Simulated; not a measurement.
# Pd8Sn4Mn4, PBE: a self-consistent calculation at fixed positions

Program: an electronic-structure code (development build), plane waves with its own PAW datasets. The cell is strained, with displaced atoms. It was generated, and needn't be a real material.

## Input

Lengths are in Å, energies in eV and positions fractional. Keys for the starting density, mixing and convergence are left out.

```yaml
crystal:
  lattice:
    - [-2.964284, 6.201048, 3.045793]
    - [3.16874, -3.113799, 6.322593]
    - [3.192477, 3.199204, 0.030833]
  atoms:
    - { symbol: Pd, position: [0.267513, 0.368162, 0.849041] }
    - { symbol: Pd, position: [0.281137, 0.889004, 0.324765] }
    - { symbol: Pd, position: [0.742295, 0.13226, 0.642884] }
    - { symbol: Pd, position: [0.754722, 0.630794, 0.09491] }
    - { symbol: Sn, position: [0.380289, 0.566303, 0.327546] }
    - { symbol: Sn, position: [0.375173, 0.072097, 0.795192] }
    - { symbol: Sn, position: [0.893153, 0.324484, 0.066816] }
    - { symbol: Sn, position: [0.883069, 0.812235, 0.576821] }
    - { symbol: Mn, position: [0.117365, 0.186426, 0.44055] }
    - { symbol: Mn, position: [0.128027, 0.683216, 0.916596] }
    - { symbol: Mn, position: [0.622827, 0.959428, 0.203834] }
    - { symbol: Mn, position: [0.618358, 0.423417, 0.712538] }
    - { symbol: Pd, position: [0.99555, 0.992448, 0.995105] }
    - { symbol: Pd, position: [0.021976, 0.513667, 0.509589] }
    - { symbol: Pd, position: [0.485593, 0.755934, 0.776271] }
    - { symbol: Pd, position: [0.513508, 0.263829, 0.268008] }
kpoints:
  mp_grid: { grid: [3, 3, 4], shift: [0.5, 0.0, 0.5] }
magnetization:
  spin_polarized: false
scf:
  occupations: { method: fermi_dirac }
  lower_state_search: "off"
hamiltonian:
  pseudopotentials: { kind: paw }
  xc: pbe
basis:
  ecutwfc: 420
```

## Result

- Free energy: -95472.9220 eV per cell, -5967.0576 eV per atom (its zero depends on the PAW datasets)
- Energy extrapolated to zero smearing: -95472.3825 eV per cell
- Valence electrons: 260
- k-points at the start of the run: 18
- Spin: not polarised

Electrons near each atom are the smooth valence density's integral over a sphere (radii in Å: Pd 1.40, Sn 1.40, Mn 1.40). The spheres may overlap, only waves up to 11 Å⁻¹ are summed, and the values aren't ionic charges.

| Atom | Electrons |
|---|---|
| Pd 1 | 17.58 |
| Pd 2 | 17.52 |
| Pd 3 | 17.49 |
| Pd 4 | 17.48 |
| Sn 5 | 12.53 |
| Sn 6 | 12.58 |
| Sn 7 | 12.43 |
| Sn 8 | 12.44 |
| Mn 9 | 14.35 |
| Mn 10 | 14.47 |
| Mn 11 | 14.48 |
| Mn 12 | 14.48 |
| Pd 13 | 17.47 |
| Pd 14 | 17.54 |
| Pd 15 | 17.46 |
| Pd 16 | 17.55 |

Long-wave Fourier components of the smooth valence density, as its integral over the cell times exp(-iG·r), in electrons:

| h k l | d, Å | Re | Im |
|---|---|---|---|
| 0 1 0 | 7.609 | 0.42 | -2.49 |
| 1 0 0 | 7.043 | -4.56 | -2.98 |
| 1 -1 0 | 5.686 | -4.59 | -1.70 |
| 1 1 0 | 4.771 | 0.63 | 5.59 |
| 1 0 1 | 4.316 | 1.34 | 6.94 |
| 0 0 1 | 4.291 | 3.77 | 6.49 |
| 0 1 1 | 3.844 | 1.55 | 2.10 |
| 1 -1 1 | 3.824 | 3.33 | 0.18 |
| 0 2 0 | 3.804 | -0.24 | 0.18 |
| 1 1 1 | 3.687 | -4.44 | -1.05 |
| 0 1 -1 | 3.639 | -0.59 | 19.1 |
| 1 -2 0 | 3.621 | -0.06 | 11.3 |
| 2 0 0 | 3.521 | 6.06 | -4.18 |
| 2 -1 0 | 3.432 | 7.65 | 2.74 |

This state isn't known to be the ground state.
